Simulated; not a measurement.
# Ge2Rh2Cr2, HSE06: a self-consistent calculation at fixed positions

Program: an electronic-structure code (development build), plane waves with its own PAW datasets. The cell is a known structure type with other elements put in, then strained and with its atoms displaced. It was generated, and needn't be a real material.

## Input

Lengths are in Å, energies in eV and positions fractional. Keys for the starting density, mixing and convergence are left out.

```yaml
crystal:
  lattice:
    - [4.21737, 0.024778, 0.003953]
    - [-2.087227, 3.630863, -0.018558]
    - [0.00497, -0.024074, 5.263702]
  atoms:
    - { symbol: Ge, position: [0.407009, 0.710682, 0.730518] }
    - { symbol: Ge, position: [0.685812, 0.365595, 0.240783] }
    - { symbol: Rh, position: [0.283231, 0.57598, 0.273886] }
    - { symbol: Rh, position: [0.681101, 0.375074, 0.79425] }
    - { symbol: Cr, position: [0.975846, 0.959744, 0.008473] }
    - { symbol: Cr, position: [0.048848, 0.020917, 0.549607] }
kpoints:
  mp_grid: { grid: [3, 3, 2], shift: [0, 0, 0] }
magnetization:
  spin_polarized: false
scf:
  occupations: { method: fermi_dirac }
hamiltonian:
  pseudopotentials: { kind: paw }
  xc: hse06
basis:
  ecutwfc: 420
```

## Result

The hybrid ran on the mesh above. Its free energy and density were then corrected to a 5×5×4 mesh, by adding the change that a PBE run showed between the two meshes.

- Free energy: -28151.7759 eV per cell, -4691.9627 eV per atom (its zero depends on the PAW datasets)
- Valence electrons: 90
- k-points at the start of the run: 10
- Spin: not polarised

Electrons near each atom are the smooth valence density's integral over a sphere (radii in Å: Ge 1.40, Rh 1.40, Cr 1.40). The spheres may overlap, only waves up to 11 Å⁻¹ are summed, and the values aren't ionic charges.

| Atom | Electrons |
|---|---|
| Ge 1 | 13.60 |
| Ge 2 | 13.70 |
| Rh 3 | 16.80 |
| Rh 4 | 16.86 |
| Cr 5 | 13.63 |
| Cr 6 | 13.58 |

Long-wave Fourier components of the smooth valence density, as its integral over the cell times exp(-iG·r), in electrons:

| h k l | d, Å | Re | Im |
|---|---|---|---|
| 0 0 1 | 5.263 | 1.61 | 2.60 |
| 1 0 0 | 3.669 | -0.41 | 1.47 |
| 0 1 0 | 3.643 | -8.82 | 0.58 |
| 1 -1 0 | 3.631 | 5.23 | -2.17 |
| 1 0 -1 | 3.014 | 5.34 | 13.7 |
| 0 1 -1 | 3.008 | 3.29 | -9.56 |
| 1 0 1 | 3.006 | -4.13 | 5.49 |
| 1 -1 1 | 2.998 | 2.77 | -2.77 |
| 0 1 1 | 2.983 | -4.34 | 7.73 |
| 1 -1 -1 | 2.980 | -2.48 | -7.94 |
| 0 0 2 | 2.632 | -19.4 | -1.17 |
| 0 1 -2 | 2.143 | 27.4 | 9.10 |
| 1 0 -2 | 2.141 | 28.3 | 2.43 |
| 1 -1 2 | 2.137 | 23.8 | -8.40 |

This state isn't known to be the ground state.
